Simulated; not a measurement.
# CdCrF6Sn2S2Ru3, r2SCAN: a self-consistent calculation at fixed positions

Program: an electronic-structure code (development build), plane waves with its own PAW datasets. The cell is a stack of two films. It was generated, and needn't be a real material.

## Input

Lengths are in Å, energies in eV and positions fractional. Keys for the starting density, mixing and convergence are left out.

```yaml
crystal:
  lattice:
    - [5.381796, -0.018944, 0.047056]
    - [2.681755, -4.882716, 0.030587]
    - [0.085191, -0.01446, 9.591281]
  atoms:
    - { symbol: Cd, position: [0.335271, 0.142914, 0.151766] }
    - { symbol: Cr, position: [0.623693, 0.538414, 0.371625] }
    - { symbol: F, position: [0.29769, 0.512443, 0.03123] }
    - { symbol: F, position: [0.43727, 0.318823, 0.325733] }
    - { symbol: F, position: [0.860859, 0.412832, 0.207947] }
    - { symbol: F, position: [0.358655, 0.817345, 0.272364] }
    - { symbol: F, position: [0.831954, 0.727358, 0.395687] }
    - { symbol: F, position: [0.790743, 0.929257, 0.090985] }
    - { symbol: Sn, position: [0.624041, 0.072164, 0.890576] }
    - { symbol: S, position: [0.251723, 0.723545, 0.75057] }
    - { symbol: S, position: [0.666777, 0.127946, 0.547808] }
    - { symbol: Ru, position: [0.454238, 0.907484, 0.652856] }
    - { symbol: Ru, position: [0.631358, 0.58585, 0.892832] }
    - { symbol: Ru, position: [0.13578, 0.068581, 0.89189] }
    - { symbol: Sn, position: [0.991986, 0.386202, 0.664221] }
kpoints:
  mp_grid: { grid: [4, 4, 2], shift: [0.0, 0.0, 0.0] }
magnetization:
  spin_polarized: false
scf:
  occupations: { method: fermi_dirac }
  lower_state_search: "off"
hamiltonian:
  pseudopotentials: { kind: paw }
  xc: r2scan
basis:
  ecutwfc: 500
```

## Result

- Free energy: -48065.6099 eV per cell, -3204.3740 eV per atom (its zero depends on the PAW datasets)
- Energy extrapolated to zero smearing: -48065.3756 eV per cell
- Valence electrons: 164
- k-points at the start of the run: 20
- Spin: not polarised

Electrons near each atom are the smooth valence density's integral over a sphere (radii in Å: Cd 1.40, Cr 1.40, F 0.96, Sn 1.40, S 1.32, Ru 1.40). The spheres may overlap, only waves up to 11 Å⁻¹ are summed, and the values aren't ionic charges.

| Atom | Electrons |
|---|---|
| Cd 1 | 18.73 |
| Cr 2 | 13.84 |
| F 3 | 6.66 |
| F 4 | 6.74 |
| F 5 | 6.70 |
| F 6 | 6.76 |
| F 7 | 6.68 |
| F 8 | 6.70 |
| Sn 9 | 12.35 |
| S 10 | 6.00 |
| S 11 | 5.24 |
| Ru 12 | 15.60 |
| Ru 13 | 15.12 |
| Ru 14 | 15.37 |
| Sn 15 | 12.21 |

Long-wave Fourier components of the smooth valence density, as its integral over the cell times exp(-iG·r), in electrons:

| h k l | d, Å | Re | Im |
|---|---|---|---|
| 0 0 1 | 9.590 | 19.7 | 4.09 |
| 0 1 0 | 4.873 | 7.65 | -6.48 |
| 0 0 2 | 4.795 | -14.1 | 9.17 |
| 1 1 0 | 4.714 | -21.1 | -30.2 |
| 1 0 0 | 4.708 | -31.1 | 0.57 |
| 0 1 1 | 4.350 | 9.04 | 1.08 |
| 0 1 -1 | 4.339 | 21.2 | -22.1 |
| 1 1 1 | 4.259 | 13.7 | 8.20 |
| 1 0 1 | 4.250 | -2.20 | -2.82 |
| 1 0 -1 | 4.203 | 1.10 | -20.2 |
| 1 1 -1 | 4.203 | -11.2 | 1.65 |
| 0 1 2 | 3.423 | -11.4 | -13.0 |
| 0 1 -2 | 3.413 | 14.4 | 18.0 |
| 1 1 2 | 3.390 | 12.5 | 49.2 |

This state isn't known to be the ground state.
